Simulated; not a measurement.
# V2Rb2I6, r2SCAN: a self-consistent calculation at fixed positions

Program: an electronic-structure code (development build), plane waves with its own PAW datasets. The cell is a known structure type with other elements put in, at an estimated volume. It was generated, and needn't be a real material.

## Input

Lengths are in Å, energies in eV and positions fractional. Keys for the starting density, mixing and convergence are left out.

```yaml
crystal:
  lattice:
    - [7.896324, 0.0, 0.0]
    - [-3.948162, 6.838421, 0.0]
    - [0.0, 0.0, 6.693968]
  atoms:
    - { symbol: V, position: [0.0, 0.0, 0.0] }
    - { symbol: V, position: [0.0, 0.0, 0.5] }
    - { symbol: Rb, position: [0.3333, 0.6667, 0.75] }
    - { symbol: Rb, position: [0.6666, 0.3333, 0.25] }
    - { symbol: I, position: [0.1666, 0.3332, 0.25] }
    - { symbol: I, position: [0.8334, 0.1666, 0.75] }
    - { symbol: I, position: [0.6668, 0.8334, 0.25] }
    - { symbol: I, position: [0.8334, 0.6668, 0.75] }
    - { symbol: I, position: [0.1666, 0.8334, 0.25] }
    - { symbol: I, position: [0.3332, 0.1666, 0.75] }
kpoints:
  mp_grid: { grid: [3, 3, 3], shift: [0.0, 0.0, 0.0] }
magnetization:
  spin_polarized: false
scf:
  occupations: { method: fermi_dirac }
  lower_state_search: "off"
hamiltonian:
  pseudopotentials: { kind: paw }
  xc: r2scan
basis:
  ecutwfc: 500
```

## Result

- Free energy: -57566.2015 eV per cell, -5756.6201 eV per atom (its zero depends on the PAW datasets)
- Energy extrapolated to zero smearing: -57565.9324 eV per cell
- Valence electrons: 146
- k-points at the start of the run: 8
- Spin: not polarised

Electrons near each atom are the smooth valence density's integral over a sphere (radii in Å: V 1.40, Rb 1.40, I 1.40). The spheres may overlap, only waves up to 11 Å⁻¹ are summed, and the values aren't ionic charges.

| Atom | Electrons |
|---|---|
| V 1 | 11.86 |
| V 2 | 11.86 |
| Rb 3 | 7.44 |
| Rb 4 | 7.44 |
| I 5 | 15.16 |
| I 6 | 15.16 |
| I 7 | 15.16 |
| I 8 | 15.16 |
| I 9 | 15.16 |
| I 10 | 15.16 |

Long-wave Fourier components of the smooth valence density, as the integral over the cell of the density times exp(-iG·r), in electrons:

| h k l | d, Å | Re | Im |
|---|---|---|---|
| 0 1 0 | 6.838 | 31.2 | 0.00 |
| 1 0 0 | 6.838 | 31.2 | 0.00 |
| 1 -1 0 | 6.838 | 31.2 | 0.00 |
| 0 1 1 | 4.784 | 12.7 | 0.00 |
| 0 1 -1 | 4.784 | -12.7 | 0.00 |
| 1 0 1 | 4.784 | -12.7 | 0.00 |
| 1 0 -1 | 4.784 | 12.7 | 0.00 |
| 1 -1 1 | 4.784 | 12.7 | 0.00 |
| 1 -1 -1 | 4.784 | -12.7 | 0.00 |
| 1 1 0 | 3.948 | 5.63 | 0.00 |
| 1 -2 0 | 3.948 | 5.63 | 0.00 |
| 2 -1 0 | 3.948 | 5.63 | 0.01 |
| 0 2 0 | 3.419 | -20.4 | 0.00 |
| 2 0 0 | 3.419 | -20.4 | 0.00 |

This state isn't known to be the ground state.
